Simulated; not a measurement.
# Cr2F6Na2, LDA +U: a self-consistent calculation at fixed positions

Program: an electronic-structure code (development build), plane waves with its own PAW datasets. The cell is a known structure type with other elements put in, at an estimated volume. It was generated, and needn't be a real material.

## Input

Lengths are in Å, energies in eV and positions fractional. Keys for the starting density, mixing and convergence are left out.

```yaml
crystal:
  lattice:
    - [4.21370902, 0.0, 0.0]
    - [0.0, 4.21370902, 0.0]
    - [0.0, 0.0, 8.42741805]
  atoms:
    - { symbol: Cr, position: [0.0, 0.0, 0.0], spin: 4.0 }
    - { symbol: Cr, position: [0.0, 0.0, 0.5], spin: 4.0 }
    - { symbol: F, position: [0.5, 0.0, 0.0] }
    - { symbol: F, position: [0.5, 0.0, 0.5] }
    - { symbol: F, position: [0.0, 0.5, 0.0] }
    - { symbol: F, position: [0.0, 0.5, 0.5] }
    - { symbol: F, position: [0.0, 0.0, 0.25] }
    - { symbol: F, position: [0.0, 0.0, 0.75] }
    - { symbol: Na, position: [0.5, 0.5, 0.25] }
    - { symbol: Na, position: [0.5, 0.5, 0.75] }
kpoints:
  mp_grid: { grid: [4, 4, 2], shift: [0.0, 0.0, 0.5] }
magnetization:
  spin_polarized: true
scf:
  occupations: { method: gaussian, width: 0.019 }
hamiltonian:
  pseudopotentials: { kind: paw }
  xc: lda
  hubbard:
    projectors: all-electron-ortho-atomic
    sites: [{ species: Cr, l: d, u_eff: 1.82 }]
basis:
  ecutwfc: 420
```

## Result

- Free energy: -14345.2512 eV per cell, -1434.5251 eV per atom (its zero depends on the PAW datasets)
- Energy extrapolated to zero smearing: -14345.2505 eV per cell
- Valence electrons: 88
- k-points at the start of the run: 6
- Spin: collinear
- Total spin moment of the cell: about 8.0 μB

Electrons near each atom are the smooth valence density's integral over a sphere (radii in Å: Cr 1.40, F 0.96, Na 1.40). The spheres may overlap, only waves up to 11 Å⁻¹ are summed, and the values aren't ionic charges. The spin moments are the program's own, from other spheres that don't overlap.

| Atom | Electrons | Spin moment, μB |
|---|---|---|
| Cr 1 | 13.21 | 3.23 |
| Cr 2 | 13.21 | 3.23 |
| F 3 | 6.67 | 0.01 |
| F 4 | 6.67 | 0.01 |
| F 5 | 6.67 | 0.01 |
| F 6 | 6.67 | 0.01 |
| F 7 | 6.67 | 0.02 |
| F 8 | 6.67 | 0.02 |
| Na 9 | 8.06 | 0.01 |
| Na 10 | 8.06 | 0.01 |

Long-wave Fourier components of the smooth valence density, as its integral over the cell times exp(-iG·r), in electrons:

| h k l | d, Å | Re | Im |
|---|---|---|---|
| 0 0 2 | 4.214 | 19.8 | 0.00 |
| 0 1 0 | 4.214 | 19.8 | 0.00 |
| 1 0 0 | 4.214 | 19.8 | 0.00 |
| 0 1 2 | 2.979 | 20.8 | 0.00 |
| 0 1 -2 | 2.979 | 20.8 | 0.00 |
| 1 0 2 | 2.979 | 20.8 | 0.00 |
| 1 0 -2 | 2.979 | 20.8 | 0.00 |
| 1 1 0 | 2.979 | 20.9 | 0.00 |
| 1 -1 0 | 2.979 | 20.9 | 0.00 |
| 1 1 2 | 2.433 | -24.5 | 0.00 |
| 1 1 -2 | 2.433 | -24.5 | 0.00 |
| 1 -1 2 | 2.433 | -24.5 | 0.00 |
| 1 -1 -2 | 2.433 | -24.5 | 0.00 |
| 0 0 4 | 2.107 | 50.3 | 0.00 |

This state isn't known to be the ground state.
